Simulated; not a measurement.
# O4Cu2Ag2, r2SCAN +U: a self-consistent calculation at fixed positions

Program: an electronic-structure code (development build), plane waves with its own PAW datasets. The cell matches entry 1509290 of the Crystallography Open Database, at 1.042 times its volume per atom.

## Input

Lengths are in Å, energies in eV and positions fractional. Keys for the starting density, mixing and convergence are left out.

```yaml
crystal:
  lattice:
    - [5.94697492, 0.0, 0.0]
    - [0.0, 2.8450826, 0.0]
    - [-1.91475823, 0.0, 5.85612329]
  atoms:
    - { symbol: O, position: [0.2969, 0.504, 0.3561] }
    - { symbol: O, position: [0.7031, 0.004, 0.1439] }
    - { symbol: O, position: [0.7031, 0.496, 0.6439] }
    - { symbol: O, position: [0.2969, 0.996, 0.8561] }
    - { symbol: Cu, position: [0.5, 0.0, 0.5] }
    - { symbol: Cu, position: [0.5, 0.5, 0.0] }
    - { symbol: Ag, position: [0.0, 0.0, 0.0] }
    - { symbol: Ag, position: [0.0, 0.5, 0.5] }
kpoints:
  mp_grid: { grid: [3, 6, 3], shift: [0.5, 0.5, 0.0] }
magnetization:
  spin_polarized: true
scf:
  occupations: { method: fermi_dirac }
hamiltonian:
  pseudopotentials: { kind: paw }
  xc: r2scan
  hubbard:
    projectors: all-electron-ortho-atomic
    sites: [{ species: Cu, l: d, u_eff: 4.67 }]
basis:
  ecutwfc: 500
```

## Result

- Free energy: -30735.6384 eV per cell, -3841.9548 eV per atom (its zero depends on the PAW datasets)
- Energy extrapolated to zero smearing: -30735.5983 eV per cell
- Valence electrons: 100
- k-points at the start of the run: 15
- Spin: collinear
- Total spin moment of the cell: about 0.1 μB

Electrons near each atom are the smooth valence density's integral over a sphere (radii in Å: O 0.95, Cu 1.40, Ag 1.40). The spheres may overlap, only waves up to 11 Å⁻¹ are summed, and the values aren't ionic charges. The spin moments are the program's own, from other spheres that don't overlap.

| Atom | Electrons | Spin moment, μB |
|---|---|---|
| O 1 | 5.60 | -0.10 |
| O 2 | 5.60 | -0.10 |
| O 3 | 5.60 | -0.10 |
| O 4 | 5.60 | -0.10 |
| Cu 5 | 19.30 | 0.35 |
| Cu 6 | 19.30 | 0.35 |
| Ag 7 | 17.92 | -0.10 |
| Ag 8 | 17.92 | -0.10 |

Long-wave Fourier components of the smooth valence density, as its integral over the cell times exp(-iG·r), in electrons:

| h k l | d, Å | Re | Im |
|---|---|---|---|
| 1 0 0 | 5.652 | -7.75 | 0.00 |
| 1 0 -2 | 3.010 | -18.7 | 0.00 |
| 0 0 2 | 2.928 | 49.2 | 0.00 |
| 2 0 0 | 2.826 | 38.0 | 0.00 |
| 0 1 1 | 2.559 | 5.17 | 0.00 |
| 0 1 -1 | 2.559 | 5.17 | 0.00 |
| 1 1 0 | 2.541 | 0.38 | 0.00 |
| 1 -1 0 | 2.541 | -0.38 | 0.00 |
| 1 1 -1 | 2.460 | 33.4 | 0.00 |
| 1 -1 -1 | 2.460 | 33.4 | 0.00 |
| 2 0 -2 | 2.449 | 58.5 | 0.00 |
| 1 0 2 | 2.322 | 9.18 | 0.00 |
| 1 1 1 | 2.221 | 51.6 | 0.00 |
| 1 -1 1 | 2.221 | 51.6 | 0.00 |

This state isn't known to be the ground state.
